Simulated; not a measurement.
# GeTiPt, PBE with spin-orbit coupling: a self-consistent calculation at fixed positions

Program: an electronic-structure code (development build), plane waves with its own PAW datasets. The cell is a known structure type with other elements put in, at an estimated volume. It was generated, and needn't be a real material.

## Input

Lengths are in Å, energies in eV and positions fractional. Keys for the starting density, mixing and convergence are left out.

```yaml
crystal:
  lattice:
    - [0.0, 2.952338, 2.952338]
    - [2.952338, 0.0, 2.952338]
    - [2.952338, 2.952338, 0.0]
  atoms:
    - { symbol: Ge, position: [0.5, 0.5, 0.5] }
    - { symbol: Ti, position: [0.0, 0.0, 0.0] }
    - { symbol: Pt, position: [0.25, 0.25, 0.25] }
kpoints:
  mp_grid: { grid: [5, 5, 5], shift: [0.0, 0.0, 0.0] }
magnetization:
  noncollinear: true
  spin_orbit: true
scf:
  occupations: { method: fermi_dirac }
hamiltonian:
  pseudopotentials: { kind: paw_fr }
  xc: pbe
basis:
  ecutwfc: 420
```

## Result

- Free energy: -19355.0058 eV per cell, -6451.6686 eV per atom (its zero depends on the PAW datasets)
- Energy extrapolated to zero smearing: -19355.0051 eV per cell
- Valence electrons: 44
- k-points at the start of the run: 10
- Spin: spinor wavefunctions, with every site's spin moment under 0.01 μB

Electrons near each atom are the smooth valence density's integral over a sphere (radii in Å: Ge 1.40, Ti 1.40, Pt 1.40). The spheres may overlap, only waves up to 11 Å⁻¹ are summed, and the values aren't ionic charges.

| Atom | Electrons |
|---|---|
| Ge 1 | 13.20 |
| Ti 2 | 11.12 |
| Pt 3 | 17.49 |

Long-wave Fourier components of the smooth valence density, as the integral over the cell of the density times exp(-iG·r), in electrons:

| h k l | d, Å | Re | Im |
|---|---|---|---|
| 0 0 1 | 3.409 | -2.36 | -12.1 |
| 0 1 0 | 3.409 | -2.36 | -12.1 |
| 1 0 0 | 3.409 | -2.36 | -12.1 |
| 1 1 1 | 3.409 | -2.36 | 12.1 |
| 0 1 1 | 2.952 | 6.08 | 0.00 |
| 1 0 1 | 2.952 | 6.08 | 0.00 |
| 1 1 0 | 2.952 | 6.08 | 0.00 |
| 1 2 1 | 2.088 | 19.4 | 0.00 |
| 2 1 1 | 2.088 | 19.4 | 0.00 |
| 0 1 -1 | 2.088 | 19.4 | 0.00 |
| 1 0 -1 | 2.088 | 19.4 | 0.00 |
| 1 1 2 | 2.088 | 19.4 | 0.00 |
| 1 -1 0 | 2.088 | 19.4 | 0.00 |
| 0 1 2 | 1.780 | -2.50 | 4.93 |

This state isn't known to be the ground state.
